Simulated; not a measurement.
# Cs2I6S, r2SCAN: a self-consistent calculation at fixed positions

Program: an electronic-structure code (development build), plane waves with its own PAW datasets. The cell is a known structure type with other elements put in, then strained and with its atoms displaced. It was generated, and needn't be a real material.

## Input

Lengths are in Å, energies in eV and positions fractional. Keys for the starting density, mixing and convergence are left out.

```yaml
crystal:
  lattice:
    - [-0.054152, 5.635603, 5.791439]
    - [5.501086, 0.00025, 5.737037]
    - [5.592735, 5.672849, -0.091399]
  atoms:
    - { symbol: Cs, position: [0.256846, 0.277255, 0.236774] }
    - { symbol: Cs, position: [0.735671, 0.790377, 0.72352] }
    - { symbol: I, position: [0.267013, 0.224372, 0.753955] }
    - { symbol: I, position: [0.807659, 0.73973, 0.217649] }
    - { symbol: I, position: [0.772894, 0.224658, 0.239321] }
    - { symbol: I, position: [0.223408, 0.780156, 0.727994] }
    - { symbol: I, position: [0.210738, 0.761889, 0.22846] }
    - { symbol: I, position: [0.763185, 0.214007, 0.720677] }
    - { symbol: S, position: [0.033882, 0.958813, 0.051551] }
kpoints:
  mp_grid: { grid: [3, 3, 3], shift: [0.5, 0.0, 0.0] }
magnetization:
  spin_polarized: false
scf:
  occupations: { method: fermi_dirac, width: 0.021 }
  lower_state_search: "off"
hamiltonian:
  pseudopotentials: { kind: paw }
  xc: r2scan
basis:
  ecutwfc: 500
```

## Result

- Free energy: -57449.0682 eV per cell, -6383.2298 eV per atom (its zero depends on the PAW datasets)
- Energy extrapolated to zero smearing: -57449.0682 eV per cell
- Valence electrons: 126
- k-points at the start of the run: 14
- Spin: not polarised

Electrons near each atom are the smooth valence density's integral over a sphere (radii in Å: Cs 1.40, I 1.40, S 1.32). The spheres may overlap, only waves up to 11 Å⁻¹ are summed, and the values aren't ionic charges.

| Atom | Electrons |
|---|---|
| Cs 1 | 6.68 |
| Cs 2 | 6.70 |
| I 3 | 15.06 |
| I 4 | 15.09 |
| I 5 | 15.08 |
| I 6 | 15.07 |
| I 7 | 15.48 |
| I 8 | 15.09 |
| S 9 | 5.67 |

Long-wave Fourier components of the smooth valence density, as its integral over the cell times exp(-iG·r), in electrons:

| h k l | d, Å | Re | Im |
|---|---|---|---|
| 0 0 1 | 6.639 | 5.66 | -1.01 |
| 1 0 0 | 6.581 | 17.2 | -1.31 |
| 1 1 1 | 6.500 | 6.60 | -1.22 |
| 0 1 0 | 6.498 | 16.4 | 1.27 |
| 1 1 0 | 5.808 | 21.3 | 10.5 |
| 1 0 1 | 5.654 | 20.6 | -12.0 |
| 0 1 1 | 5.572 | 19.2 | 10.6 |
| 1 0 -1 | 4.074 | -10.4 | 7.52 |
| 0 1 -1 | 4.064 | -13.3 | -2.49 |
| 2 1 1 | 4.039 | -9.51 | -2.51 |
| 1 1 2 | 3.982 | -9.48 | -16.5 |
| 1 2 1 | 3.971 | -14.1 | 2.68 |
| 1 -1 0 | 3.956 | -11.8 | -8.57 |
| 1 1 -1 | 3.514 | -5.52 | 2.45 |

This state isn't known to be the ground state.
